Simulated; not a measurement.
# Na2Co2Tm6, r2SCAN: a self-consistent calculation at fixed positions

Program: an electronic-structure code (development build), plane waves with its own PAW datasets. The cell is a known structure type with other elements put in, at an estimated volume. It was generated, and needn't be a real material.

## Input

Lengths are in Å, energies in eV and positions fractional. Keys for the starting density, mixing and convergence are left out.

```yaml
crystal:
  lattice:
    - [3.734896, 0.0, 0.0]
    - [1.867448, -6.07578, 0.0]
    - [0.0, 0.0, -8.878256]
  atoms:
    - { symbol: Na, position: [0.7457, 0.5086, 0.75] }
    - { symbol: Na, position: [0.2543, 0.4914, 0.25] }
    - { symbol: Co, position: [0.0, 0.0, 0.0] }
    - { symbol: Co, position: [0.0, 0.0, 0.5] }
    - { symbol: Tm, position: [0.0842, 0.8316, 0.75] }
    - { symbol: Tm, position: [0.9158, 0.1684, 0.25] }
    - { symbol: Tm, position: [0.6278, 0.7444, 0.0563] }
    - { symbol: Tm, position: [0.3722, 0.2556, 0.5563] }
    - { symbol: Tm, position: [0.3722, 0.2556, 0.9437] }
    - { symbol: Tm, position: [0.6278, 0.7444, 0.4437] }
kpoints:
  mp_grid: { grid: [5, 3, 2], shift: [0.0, 0.0, 0.0] }
magnetization:
  spin_polarized: false
scf:
  occupations: { method: cold, width: 0.0191 }
hamiltonian:
  pseudopotentials: { kind: paw }
  xc: r2scan
basis:
  ecutwfc: 500
```

## Result

- Free energy: -90764.2930 eV per cell, -9076.4293 eV per atom (its zero depends on the PAW datasets)
- Energy extrapolated to zero smearing: -90764.2933 eV per cell
- Valence electrons: 190
- k-points at the start of the run: 16
- Spin: not polarised

Electrons near each atom are the smooth valence density's integral over a sphere (radii in Å: Na 1.40, Co 1.39, Tm 1.40). The spheres may overlap, only waves up to 11 Å⁻¹ are summed, and the values aren't ionic charges.

| Atom | Electrons |
|---|---|
| Na 1 | 8.68 |
| Na 2 | 8.68 |
| Co 3 | 17.30 |
| Co 4 | 17.30 |
| Tm 5 | 21.24 |
| Tm 6 | 21.24 |
| Tm 7 | 21.18 |
| Tm 8 | 21.18 |
| Tm 9 | 21.18 |
| Tm 10 | 21.18 |

Long-wave Fourier components of the smooth valence density, as its integral over the cell times exp(-iG·r), in electrons:

| h k l | d, Å | Re | Im |
|---|---|---|---|
| 0 1 0 | 6.076 | 32.7 | 0.00 |
| 0 1 1 | 5.014 | -7.91 | 0.00 |
| 0 1 -1 | 5.014 | 7.91 | 0.00 |
| 0 0 2 | 4.439 | 34.2 | 0.00 |
| 0 1 2 | 3.584 | 22.9 | 0.00 |
| 0 1 -2 | 3.584 | 22.9 | 0.00 |
| 1 0 0 | 3.570 | 9.09 | 0.00 |
| 1 1 0 | 3.570 | 9.09 | 0.00 |
| 1 0 1 | 3.312 | 19.7 | 0.00 |
| 1 0 -1 | 3.312 | -19.7 | 0.00 |
| 1 1 1 | 3.312 | -19.7 | 0.00 |
| 1 1 -1 | 3.312 | 19.7 | 0.00 |
| 0 2 0 | 3.038 | -41.1 | 0.00 |
| 0 2 1 | 2.874 | -26.4 | 0.00 |

This state isn't known to be the ground state.
